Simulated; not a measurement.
# SNa2, a composed functional: a self-consistent calculation at fixed positions

Program: an electronic-structure code (development build), plane waves with its own PAW datasets. The cell is a known structure type with other elements put in, at an estimated volume. It was generated, and needn't be a real material.

## Input

Lengths are in Å, energies in eV and positions fractional. Keys for the starting density, mixing and convergence are left out.

```yaml
crystal:
  lattice:
    - [0.0, 3.188708, 3.188708]
    - [3.188708, 0.0, 3.188708]
    - [3.188708, 3.188708, 0.0]
  atoms:
    - { symbol: S, position: [0.0, 0.0, 0.0] }
    - { symbol: Na, position: [0.25, 0.25, 0.25] }
    - { symbol: Na, position: [0.75, 0.75, 0.75] }
kpoints:
  mp_grid: { grid: [5, 5, 5], shift: [0.0, 0.0, 0.0] }
magnetization:
  spin_polarized: false
scf:
  occupations: { method: fermi_dirac }
  lower_state_search: "off"
hamiltonian:
  pseudopotentials: { kind: paw }
  xc: { exchange: rpw86, correlation: pbe }
basis:
  ecutwfc: 420
```

## Result

- Free energy: -3910.3773 eV per cell, -1303.4591 eV per atom (its zero depends on the PAW datasets)
- Energy extrapolated to zero smearing: -3910.3773 eV per cell
- Valence electrons: 24
- k-points at the start of the run: 10
- Spin: not polarised

Electrons near each atom are the smooth valence density's integral over a sphere (radii in Å: S 1.32, Na 1.40). The spheres may overlap, only waves up to 11 Å⁻¹ are summed, and the values aren't ionic charges.

| Atom | Electrons |
|---|---|
| S 1 | 5.37 |
| Na 2 | 8.37 |
| Na 3 | 8.37 |

Long-wave Fourier components of the smooth valence density, as its integral over the cell times exp(-iG·r), in electrons:

| h k l | d, Å | Re | Im |
|---|---|---|---|
| 0 0 1 | 3.682 | 3.71 | 0.00 |
| 0 1 0 | 3.682 | 3.71 | 0.00 |
| 1 0 0 | 3.682 | 3.71 | 0.00 |
| 1 1 1 | 3.682 | 3.71 | 0.00 |
| 0 1 1 | 3.189 | -10.6 | 0.00 |
| 1 0 1 | 3.189 | -10.6 | 0.00 |
| 1 1 0 | 3.189 | -10.6 | 0.00 |
| 0 1 -1 | 2.255 | 12.8 | 0.00 |
| 1 0 -1 | 2.255 | 12.8 | 0.00 |
| 1 1 2 | 2.255 | 12.8 | 0.00 |
| 1 2 1 | 2.255 | 12.8 | 0.00 |
| 1 -1 0 | 2.255 | 12.8 | 0.00 |
| 2 1 1 | 2.255 | 12.8 | 0.00 |
| 0 1 2 | 1.923 | 0.58 | 0.00 |

This state isn't known to be the ground state.
